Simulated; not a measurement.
# Mn4Nd4Ge4, PBE: a self-consistent calculation at fixed positions

Program: an electronic-structure code (development build), plane waves with its own PAW datasets. The cell is disordered. It was generated, and needn't be a real material.

## Input

Lengths are in Å, energies in eV and positions fractional. Keys for the starting density, mixing and convergence are left out.

```yaml
crystal:
  lattice:
    - [6.373446, -0.581155, 0.512534]
    - [1.104795, 6.309611, -0.023307]
    - [1.174858, -1.116589, 7.962006]
  atoms:
    - { symbol: Mn, position: [0.405349, 0.354728, 0.312273] }
    - { symbol: Mn, position: [0.067691, 0.663591, 0.326487] }
    - { symbol: Mn, position: [0.060801, 0.991123, 0.879214] }
    - { symbol: Mn, position: [0.173448, 0.000916, 0.527186] }
    - { symbol: Nd, position: [0.68204, 0.94685, 0.688899] }
    - { symbol: Nd, position: [0.621505, 0.839252, 0.263362] }
    - { symbol: Nd, position: [0.007523, 0.473627, 0.695567] }
    - { symbol: Nd, position: [0.368878, 0.615714, 0.950654] }
    - { symbol: Ge, position: [0.36067, 0.153768, 0.018559] }
    - { symbol: Ge, position: [0.76041, 0.301648, 0.055215] }
    - { symbol: Ge, position: [0.554903, 0.37766, 0.592296] }
    - { symbol: Ge, position: [0.880363, 0.305745, 0.334675] }
kpoints:
  mp_grid: { grid: [3, 3, 3], shift: [0.0, 0.0, 0.5] }
magnetization:
  spin_polarized: false
scf:
  occupations: { method: fermi_dirac }
  lower_state_search: "off"
hamiltonian:
  pseudopotentials: { kind: paw }
  xc: pbe
basis:
  ecutwfc: 420
```

## Result

- Free energy: -62085.6942 eV per cell, -5173.8079 eV per atom (its zero depends on the PAW datasets)
- Energy extrapolated to zero smearing: -62084.2734 eV per cell
- Valence electrons: 172
- k-points at the start of the run: 14
- Spin: not polarised

Electrons near each atom are the smooth valence density's integral over a sphere (radii in Å: Mn 1.40, Nd 1.40, Ge 1.40). The spheres may overlap, only waves up to 11 Å⁻¹ are summed, and the values aren't ionic charges.

| Atom | Electrons |
|---|---|
| Mn 1 | 14.15 |
| Mn 2 | 14.08 |
| Mn 3 | 14.09 |
| Mn 4 | 13.98 |
| Nd 5 | 11.51 |
| Nd 6 | 11.45 |
| Nd 7 | 11.43 |
| Nd 8 | 11.51 |
| Ge 9 | 12.76 |
| Ge 10 | 12.80 |
| Ge 11 | 12.86 |
| Ge 12 | 12.76 |

Long-wave Fourier components of the smooth valence density, as its integral over the cell times exp(-iG·r), in electrons:

| h k l | d, Å | Re | Im |
|---|---|---|---|
| 0 0 1 | 7.824 | -5.91 | -9.10 |
| 0 1 0 | 6.324 | -1.30 | -22.4 |
| 1 0 0 | 6.202 | 0.90 | -5.43 |
| 1 0 1 | 5.573 | -5.91 | 3.24 |
| 0 1 -1 | 5.286 | 12.5 | -18.9 |
| 1 1 0 | 4.700 | 15.5 | 5.15 |
| 0 1 1 | 4.618 | 2.11 | 11.9 |
| 1 0 -1 | 4.366 | -10.2 | -8.58 |
| 1 -1 0 | 4.199 | -2.30 | -16.9 |
| 1 1 1 | 4.188 | 11.9 | 1.26 |
| 1 -1 1 | 4.175 | -1.01 | 18.5 |
| 0 0 2 | 3.912 | 0.50 | 11.0 |
| 1 1 -1 | 3.887 | -1.16 | -11.3 |
| 1 0 2 | 3.751 | 8.60 | 1.10 |

This state isn't known to be the ground state.
